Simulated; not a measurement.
# Os, PBE: a self-consistent calculation at fixed positions

Program: an electronic-structure code (development build), plane waves with its own PAW datasets. The system is an isolated atom, molecule or cluster in a periodic box.

## Input

Lengths are in Å, energies in eV and positions fractional. Keys for the starting density, mixing and convergence are left out.

```yaml
crystal:
  lattice:
    - [9.74491, 0.0, 0.0]
    - [0.0, 9.42281, 0.0]
    - [0.0, 0.0, 9.754713]
  atoms:
    - { symbol: Os, position: [0.5, 0.5, 0.5], spin: 4.0 }
kpoints:
  mp_grid: { grid: [1, 1, 1], shift: [0.0, 0.0, 0.0] }
magnetization:
  spin_polarized: true
scf:
  occupations: { method: fermi_dirac, width: 0.036 }
hamiltonian:
  pseudopotentials: { kind: paw }
  xc: pbe
basis:
  ecutwfc: 420
```

## Result

- Free energy: -11376.1547 eV per cell, -11376.1547 eV per atom (its zero depends on the PAW datasets)
- Energy extrapolated to zero smearing: -11376.1297 eV per cell
- Valence electrons: 16
- k-points at the start of the run: 1
- Spin: collinear
- Total spin moment of the cell: about 4.0 μB

Electrons near each atom are the smooth valence density's integral over a sphere (radii in Å: Os 1.40). The spheres may overlap, only waves up to 11 Å⁻¹ are summed, and the values aren't ionic charges. The spin moments are the program's own, from other spheres that don't overlap.

| Atom | Electrons | Spin moment, μB |
|---|---|---|
| Os 1 | 14.01 | 4.00 |

Long-wave Fourier components of the smooth valence density, as its integral over the cell times exp(-iG·r), in electrons:

| h k l | d, Å | Re | Im |
|---|---|---|---|
| 0 0 1 | 9.755 | -15.0 | 0.00 |
| 1 0 0 | 9.745 | -15.0 | 0.00 |
| 0 1 0 | 9.423 | -14.9 | 0.00 |
| 1 0 1 | 6.894 | 14.1 | 0.00 |
| 1 0 -1 | 6.894 | 14.1 | 0.00 |
| 0 1 1 | 6.777 | 14.0 | 0.00 |
| 0 1 -1 | 6.777 | 14.0 | 0.00 |
| 1 1 0 | 6.774 | 14.0 | 0.00 |
| 1 -1 0 | 6.774 | 14.0 | 0.00 |
| 1 1 1 | 5.564 | -13.2 | 0.00 |
| 1 1 -1 | 5.564 | -13.2 | 0.00 |
| 1 -1 1 | 5.564 | -13.2 | 0.00 |
| 1 -1 -1 | 5.564 | -13.2 | 0.00 |
| 0 0 2 | 4.877 | 12.5 | 0.00 |

This state isn't known to be the ground state.
